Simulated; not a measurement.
# Cu2Sc2O4, r2SCAN: a self-consistent calculation at fixed positions

Program: an electronic-structure code (development build), plane waves with its own PAW datasets. The cell matches entry 4000167 of the Crystallography Open Database, at 0.997 times its volume per atom.

## Input

Lengths are in Å, energies in eV and positions fractional. Keys for the starting density, mixing and convergence are left out.

```yaml
crystal:
  lattice:
    - [3.23837885, 0.0, 0.0]
    - [-1.61918942, 2.80452078, 0.0]
    - [0.0, 0.0, 11.4175278]
  atoms:
    - { symbol: Cu, position: [0.3333, 0.6667, 0.25] }
    - { symbol: Cu, position: [0.6666, 0.3333, 0.75] }
    - { symbol: Sc, position: [0.0, 0.0, 0.0] }
    - { symbol: Sc, position: [0.0, 0.0, 0.5] }
    - { symbol: O, position: [0.3333, 0.6667, 0.08994] }
    - { symbol: O, position: [0.6666, 0.3333, 0.58994] }
    - { symbol: O, position: [0.3333, 0.6667, 0.41006] }
    - { symbol: O, position: [0.6667, 0.3334, 0.91006] }
kpoints:
  mp_grid: { grid: [6, 6, 2], shift: [0.0, 0.0, 0.0] }
magnetization:
  spin_polarized: false
scf:
  occupations: { method: fermi_dirac }
hamiltonian:
  pseudopotentials: { kind: paw }
  xc: r2scan
basis:
  ecutwfc: 500
```

## Result

- Free energy: -19828.3434 eV per cell, -2478.5429 eV per atom (its zero depends on the PAW datasets)
- Energy extrapolated to zero smearing: -19828.3434 eV per cell
- Valence electrons: 84
- k-points at the start of the run: 40
- Spin: not polarised

Electrons near each atom are the smooth valence density's integral over a sphere (radii in Å: Cu 1.40, Sc 1.40, O 0.95). The spheres may overlap, only waves up to 11 Å⁻¹ are summed, and the values aren't ionic charges.

| Atom | Electrons |
|---|---|
| Cu 1 | 19.02 |
| Cu 2 | 19.02 |
| Sc 3 | 9.85 |
| Sc 4 | 9.85 |
| O 5 | 5.80 |
| O 6 | 5.80 |
| O 7 | 5.80 |
| O 8 | 5.80 |

Long-wave Fourier components of the smooth valence density, as its integral over the cell times exp(-iG·r), in electrons:

| h k l | d, Å | Re | Im |
|---|---|---|---|
| 0 0 2 | 5.709 | -7.27 | 0.00 |
| 0 0 4 | 2.854 | 29.5 | 0.00 |
| 0 1 0 | 2.804 | -11.0 | 0.00 |
| 1 0 0 | 2.804 | -11.0 | -0.01 |
| 1 -1 0 | 2.804 | -11.0 | -0.01 |
| 0 1 1 | 2.724 | 31.9 | 0.00 |
| 0 1 -1 | 2.724 | -31.9 | 0.00 |
| 1 0 1 | 2.724 | -31.9 | -0.01 |
| 1 0 -1 | 2.724 | 31.9 | 0.01 |
| 1 -1 1 | 2.724 | 31.9 | 0.01 |
| 1 -1 -1 | 2.724 | -31.9 | -0.01 |
| 0 1 2 | 2.517 | 20.6 | 0.00 |
| 0 1 -2 | 2.517 | 20.6 | 0.00 |
| 1 0 2 | 2.517 | 20.6 | 0.01 |

This state isn't known to be the ground state.
